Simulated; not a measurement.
# GeGa4O8, r2SCAN: a self-consistent calculation at fixed positions

Program: an electronic-structure code (development build), plane waves with its own PAW datasets. The cell is a slab in vacuum. It was generated, and needn't be a real material.

## Input

Lengths are in Å, energies in eV and positions fractional. Keys for the starting density, mixing and convergence are left out.

```yaml
crystal:
  lattice:
    - [6.279497, 0.0, 0.0]
    - [-0.517909, -2.940238, 0.0]
    - [0.0, 0.0, 23.35750609]
  atoms:
    - { symbol: Ge, position: [0.958379, 0.290818, 0.62130232] }
    - { symbol: Ga, position: [0.132467, 0.910896, 0.50423031] }
    - { symbol: Ga, position: [0.840927, 0.307313, 0.41860403] }
    - { symbol: Ga, position: [0.595134, 0.648182, 0.52633713] }
    - { symbol: Ga, position: [0.338518, 0.624911, 0.38290935] }
    - { symbol: O, position: [0.05521, 0.368214, 0.55133379] }
    - { symbol: O, position: [0.868417, 0.807608, 0.36390871] }
    - { symbol: O, position: [0.800166, 0.70942, 0.47415999] }
    - { symbol: O, position: [0.155418, 0.449169, 0.44033038] }
    - { symbol: O, position: [0.727141, 0.688353, 0.60373134] }
    - { symbol: O, position: [0.105734, 0.768049, 0.63609129] }
    - { symbol: O, position: [0.471027, 0.107849, 0.51921732] }
    - { symbol: O, position: [0.509048, 0.221343, 0.39593362] }
kpoints:
  mp_grid: { grid: [3, 6, 1], shift: [0.5, 0.5, 0.0] }
magnetization:
  spin_polarized: false
scf:
  occupations: { method: gaussian, width: 0.0358 }
  lower_state_search: "off"
hamiltonian:
  pseudopotentials: { kind: paw }
  xc: r2scan
efield:
  axis: 3
  dipole_correction: true
basis:
  ecutwfc: 500
```

## Result

- Free energy: -24010.1397 eV per cell, -1846.9338 eV per atom (its zero depends on the PAW datasets)
- Energy extrapolated to zero smearing: -24010.1397 eV per cell
- Valence electrons: 114
- k-points at the start of the run: 9
- Spin: not polarised

Electrons near each atom are the smooth valence density's integral over a sphere (radii in Å: Ge 1.40, Ga 1.40, O 0.95). The spheres may overlap, only waves up to 11 Å⁻¹ are summed, and the values aren't ionic charges.

| Atom | Electrons |
|---|---|
| Ge 1 | 14.67 |
| Ga 2 | 12.54 |
| Ga 3 | 12.93 |
| Ga 4 | 14.24 |
| Ga 5 | 12.92 |
| O 6 | 5.90 |
| O 7 | 5.58 |
| O 8 | 5.90 |
| O 9 | 5.83 |
| O 10 | 5.64 |
| O 11 | 5.88 |
| O 12 | 5.99 |
| O 13 | 5.75 |

Long-wave Fourier components of the smooth valence density, as the integral over the cell of the density times exp(-iG·r), in electrons:

| h k l | d, Å | Re | Im |
|---|---|---|---|
| 0 0 1 | 23.358 | -96.8 | -3.47 |
| 0 0 2 | 11.679 | 54.5 | 5.90 |
| 0 0 3 | 7.786 | -9.48 | -6.32 |
| 1 0 0 | 6.184 | 16.9 | 5.64 |
| 1 0 1 | 5.978 | -14.4 | 5.80 |
| 1 0 -1 | 5.978 | -10.3 | -15.3 |
| 0 0 4 | 5.839 | -17.4 | 3.98 |
| 1 0 2 | 5.465 | 5.33 | -11.4 |
| 1 0 -2 | 5.465 | -1.64 | 16.2 |
| 1 0 3 | 4.843 | 4.63 | 7.80 |
| 1 0 -3 | 4.843 | 11.3 | -5.97 |
| 0 0 5 | 4.671 | 18.3 | 1.20 |
| 1 0 4 | 4.246 | -10.7 | 2.49 |
| 1 0 -4 | 4.246 | -12.5 | -11.0 |

This state isn't known to be the ground state.
